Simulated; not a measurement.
# Se4Tl3Mg, r2SCAN: a self-consistent calculation at fixed positions

Program: an electronic-structure code (development build), plane waves with its own PAW datasets. The cell is a known structure type with other elements put in, at an estimated volume. It was generated, and needn't be a real material.

## Input

Lengths are in Å, energies in eV and positions fractional. Keys for the starting density, mixing and convergence are left out.

```yaml
crystal:
  lattice:
    - [-3.937116, 3.937116, 3.937116]
    - [3.937116, -3.937116, 3.937116]
    - [3.937116, 3.937116, -3.937116]
  atoms:
    - { symbol: Se, position: [0.36, 0.36, 0.36] }
    - { symbol: Se, position: [0.64, 0.0, 0.0] }
    - { symbol: Se, position: [0.0, 0.0, 0.64] }
    - { symbol: Se, position: [0.0, 0.64, 0.0] }
    - { symbol: Tl, position: [0.0, 0.5, 0.5] }
    - { symbol: Tl, position: [0.5, 0.0, 0.5] }
    - { symbol: Tl, position: [0.5, 0.5, 0.0] }
    - { symbol: Mg, position: [0.0, 0.0, 0.0] }
kpoints:
  mp_grid: { grid: [3, 3, 3], shift: [0.0, 0.0, 0.0] }
magnetization:
  spin_polarized: false
scf:
  occupations: { method: tetrahedron }
  lower_state_search: "off"
hamiltonian:
  pseudopotentials: { kind: paw }
  xc: r2scan
basis:
  ecutwfc: 500
```

## Result

- Free energy: -58217.2649 eV per cell, -7277.1581 eV per atom (its zero depends on the PAW datasets)
- Valence electrons: 113
- k-points at the start of the run: 4
- Spin: not polarised

Electrons near each atom are the smooth valence density's integral over a sphere (radii in Å: Se 1.40, Tl 1.40, Mg 1.40). The spheres may overlap, only waves up to 11 Å⁻¹ are summed, and the values aren't ionic charges.

| Atom | Electrons |
|---|---|
| Se 1 | 14.88 |
| Se 2 | 14.88 |
| Se 3 | 14.88 |
| Se 4 | 14.88 |
| Tl 5 | 11.10 |
| Tl 6 | 11.10 |
| Tl 7 | 11.10 |
| Mg 8 | 9.27 |

Long-wave Fourier components of the smooth valence density, as its integral over the cell times exp(-iG·r), in electrons:

| h k l | d, Å | Re | Im |
|---|---|---|---|
| 0 0 1 | 5.568 | 8.56 | 0.00 |
| 0 1 0 | 5.568 | 8.56 | 0.00 |
| 0 1 -1 | 5.568 | 8.56 | 0.00 |
| 1 0 0 | 5.568 | 8.56 | 0.00 |
| 1 0 -1 | 5.568 | 8.56 | 0.00 |
| 1 -1 0 | 5.568 | 8.56 | 0.00 |
| 1 1 -1 | 3.937 | 1.70 | 0.00 |
| 1 -1 1 | 3.937 | 1.70 | 0.00 |
| 1 -1 -1 | 3.937 | 1.70 | 0.00 |
| 0 1 1 | 3.215 | -5.39 | 28.7 |
| 0 1 -2 | 3.215 | -5.39 | 28.7 |
| 0 2 -1 | 3.215 | -5.39 | -28.7 |
| 1 0 1 | 3.215 | -5.39 | 28.7 |
| 1 0 -2 | 3.215 | -5.39 | 28.7 |

This state isn't known to be the ground state.
